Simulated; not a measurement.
# Co2Sb2, PBEsol with spin-orbit coupling: a self-consistent calculation at fixed positions

Program: an electronic-structure code (development build), plane waves with its own PAW datasets. The cell is a known structure type with other elements put in, then strained and with its atoms displaced. It was generated, and needn't be a real material.

## Input

Lengths are in Å, energies in eV and positions fractional. Keys for the starting density, mixing and convergence are left out.

```yaml
crystal:
  lattice:
    - [2.037153, 3.576417, -0.008717]
    - [-2.070303, 3.595557, -0.017856]
    - [0.011548, -0.019385, 5.253936]
  atoms:
    - { symbol: Co, position: [0.951497, 0.041865, 0.93167], spin: 3, spin_axis: [0.0022, -0.00369, 0.99999] }
    - { symbol: Co, position: [0.055301, 0.98176, 0.424689], spin: -3, spin_axis: [0.0022, -0.00369, 0.99999] }
    - { symbol: Sb, position: [0.252875, 0.34881, 0.204102] }
    - { symbol: Sb, position: [0.726591, 0.616062, 0.78276] }
kpoints:
  mp_grid: { grid: [5, 5, 4], shift: [0.0, 0.5, 0.0] }
magnetization:
  noncollinear: true
  spin_orbit: true
scf:
  occupations: { method: fermi_dirac }
hamiltonian:
  pseudopotentials: { kind: paw_fr }
  xc: pbesol
basis:
  ecutwfc: 420
```

## Result

- Free energy: -23006.0164 eV per cell, -5751.5041 eV per atom (its zero depends on the PAW datasets)
- Energy extrapolated to zero smearing: -23005.9385 eV per cell
- Valence electrons: 64
- k-points at the start of the run: 100
- Spin: spinor wavefunctions
- Total spin moment of the cell: about (-0.4, 0.9, -0.5) μB

Electrons near each atom are the smooth valence density's integral over a sphere (radii in Å: Co 1.39, Sb 1.40). The spheres may overlap, only waves up to 11 Å⁻¹ are summed, and the values aren't ionic charges. The spin moments are the program's own, under a smooth weight round each atom that overlaps its neighbours', so an atom can show some of a neighbour's spin and they needn't add up to the total.

| Atom | Electrons | Spin moment (x, y, z), μB |
|---|---|---|
| Co 1 | 17.03 | -0.05, 0.13, -0.07 |
| Co 2 | 16.56 | -0.30, 0.75, -0.39 |
| Sb 3 | 13.21 | 0.00, 0.00, 0.00 |
| Sb 4 | 13.28 | 0.00, -0.01, 0.00 |

Long-wave Fourier components of the smooth valence density, as the integral over the cell of the density times exp(-iG·r), in electrons:

| h k l | d, Å | Re | Im |
|---|---|---|---|
| 0 0 1 | 5.254 | 6.29 | -0.34 |
| 1 1 0 | 3.586 | 13.3 | -5.02 |
| 0 1 0 | 3.579 | 13.4 | -3.55 |
| 1 0 0 | 3.550 | 24.1 | -0.66 |
| 1 1 -1 | 2.972 | -13.0 | 1.35 |
| 0 1 -1 | 2.968 | 7.65 | -2.97 |
| 1 1 1 | 2.952 | 8.16 | 4.71 |
| 0 1 1 | 2.947 | -13.2 | -7.20 |
| 1 0 1 | 2.942 | -20.2 | 5.05 |
| 1 0 -1 | 2.941 | 20.4 | 8.03 |
| 0 0 2 | 2.627 | 0.56 | 17.3 |
| 1 1 -2 | 2.127 | 13.8 | -16.3 |
| 0 1 -2 | 2.125 | 22.9 | -16.2 |
| 1 0 2 | 2.112 | 7.22 | 14.2 |

This state isn't known to be the ground state.
